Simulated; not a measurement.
# As2CaZn2, a composed functional: a self-consistent calculation at fixed positions

Program: an electronic-structure code (development build), plane waves with its own PAW datasets. The cell matches entry 7221219 of the Crystallography Open Database, at 0.973 times its volume per atom.

## Input

Lengths are in Å, energies in eV and positions fractional. Keys for the starting density, mixing and convergence are left out.

```yaml
crystal:
  lattice:
    - [4.124789, 0.0, 0.0]
    - [-2.062394, 3.572174, 0.0]
    - [0.0, 0.0, 6.947326]
  atoms:
    - { symbol: As, position: [0.3333, 0.6667, 0.2583] }
    - { symbol: As, position: [0.6667, 0.3333, 0.7417] }
    - { symbol: Ca, position: [0.0, 0.0, 0.0] }
    - { symbol: Zn, position: [0.3333, 0.6667, 0.6303] }
    - { symbol: Zn, position: [0.6667, 0.3333, 0.3697] }
kpoints:
  mp_grid: { grid: [3, 3, 2], shift: [0, 0, 0] }
magnetization:
  spin_polarized: false
scf:
  occupations: { method: cold, width: 0.0101 }
hamiltonian:
  pseudopotentials: { kind: paw }
  xc:
    exchange: pbe
    correlation: pbe
    exx: { coeff: 0.436, omega: 0.147 }
basis:
  ecutwfc: 420
```

## Result

The hybrid ran on the mesh above. Its free energy and density were then corrected to a 5×5×3 mesh, by adding the change that a PBE run showed between the two meshes.

- Free energy: -18176.9137 eV per cell, -3635.3827 eV per atom (its zero depends on the PAW datasets)
- Valence electrons: 64
- k-points at the start of the run: 8
- Spin: not polarised

Electrons near each atom are the smooth valence density's integral over a sphere (radii in Å: As 1.40, Ca 1.40, Zn 1.40). The spheres may overlap, only waves up to 11 Å⁻¹ are summed, and the values aren't ionic charges.

| Atom | Electrons |
|---|---|
| As 1 | 14.37 |
| As 2 | 14.37 |
| Ca 3 | 8.43 |
| Zn 4 | 11.31 |
| Zn 5 | 11.31 |

Long-wave Fourier components of the smooth valence density, as its integral over the cell times exp(-iG·r), in electrons:

| h k l | d, Å | Re | Im |
|---|---|---|---|
| 0 0 1 | 6.947 | -7.90 | 0.00 |
| 0 1 0 | 3.572 | -14.1 | 0.00 |
| 1 0 0 | 3.572 | -14.1 | 0.00 |
| 1 -1 0 | 3.572 | -14.1 | 0.00 |
| 0 0 2 | 3.474 | -17.0 | 0.00 |
| 0 1 1 | 3.177 | 19.5 | 0.00 |
| 0 1 -1 | 3.177 | 5.12 | 0.00 |
| 1 0 1 | 3.177 | 5.12 | 0.00 |
| 1 0 -1 | 3.177 | 19.5 | 0.00 |
| 1 -1 1 | 3.177 | 19.5 | 0.00 |
| 1 -1 -1 | 3.177 | 5.12 | 0.00 |
| 0 1 2 | 2.490 | 25.4 | 0.00 |
| 0 1 -2 | 2.490 | 2.41 | 0.00 |
| 1 0 2 | 2.490 | 2.41 | 0.00 |

This state isn't known to be the ground state.
